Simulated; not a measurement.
# Ga2F6, a composed functional: a self-consistent calculation at fixed positions

Program: an electronic-structure code (development build), plane waves with its own PAW datasets. The cell is a slab in vacuum. It was generated, and needn't be a real material.

## Input

Lengths are in Å, energies in eV and positions fractional. Keys for the starting density, mixing and convergence are left out.

```yaml
crystal:
  lattice:
    - [4.84496, 0.0, 0.0]
    - [-0.00817, -7.022884, 0.0]
    - [0.0, 0.0, 18.84487077]
  atoms:
    - { symbol: Ga, position: [0.436286, 0.352997, 0.53895649] }
    - { symbol: Ga, position: [0.387163, 0.868729, 0.54894888] }
    - { symbol: F, position: [0.612882, 0.336937, 0.45105112] }
    - { symbol: F, position: [0.481424, 0.620416, 0.53847013] }
    - { symbol: F, position: [0.082818, 0.430099, 0.48946906] }
    - { symbol: F, position: [0.696246, 0.952309, 0.49786651] }
    - { symbol: F, position: [0.279931, 0.136546, 0.529161] }
    - { symbol: F, position: [0.222287, 0.832632, 0.46139335] }
kpoints:
  mp_grid: { grid: [4, 3, 1], shift: [0.0, 0.5, 0.0] }
magnetization:
  spin_polarized: false
scf:
  occupations: { method: fermi_dirac }
  lower_state_search: "off"
hamiltonian:
  pseudopotentials: { kind: paw }
  xc: { exchange: slater, correlation: pbe }
efield:
  axis: 3
  dipole_correction: true
basis:
  ecutwfc: 420
```

## Result

- Free energy: -12044.7071 eV per cell, -1505.5884 eV per atom (its zero depends on the PAW datasets)
- Energy extrapolated to zero smearing: -12044.6395 eV per cell
- Valence electrons: 68
- k-points at the start of the run: 7
- Spin: not polarised

Electrons near each atom are the smooth valence density's integral over a sphere (radii in Å: Ga 1.40, F 0.96). The spheres may overlap, only waves up to 11 Å⁻¹ are summed, and the values aren't ionic charges.

| Atom | Electrons |
|---|---|
| Ga 1 | 13.03 |
| Ga 2 | 12.83 |
| F 3 | 6.54 |
| F 4 | 6.68 |
| F 5 | 6.52 |
| F 6 | 6.57 |
| F 7 | 6.71 |
| F 8 | 6.56 |

Long-wave Fourier components of the smooth valence density, as its integral over the cell times exp(-iG·r), in electrons:

| h k l | d, Å | Re | Im |
|---|---|---|---|
| 0 0 1 | 18.845 | -65.6 | 5.22 |
| 0 0 2 | 9.422 | 58.8 | -9.77 |
| 0 1 0 | 7.023 | 0.58 | -1.94 |
| 0 1 1 | 6.581 | -1.59 | 2.89 |
| 0 1 -1 | 6.581 | 0.46 | 1.10 |
| 0 0 3 | 6.282 | -48.5 | 13.1 |
| 0 1 2 | 5.631 | 2.30 | -3.75 |
| 0 1 -2 | 5.631 | -1.25 | -0.54 |
| 1 0 0 | 4.845 | -25.7 | -17.4 |
| 0 0 4 | 4.711 | 36.3 | -15.1 |
| 1 0 1 | 4.692 | 28.5 | 11.1 |
| 1 0 -1 | 4.692 | 20.5 | 22.3 |
| 0 1 3 | 4.682 | -2.55 | 4.35 |
| 0 1 -3 | 4.682 | 1.57 | 0.32 |

This state isn't known to be the ground state.
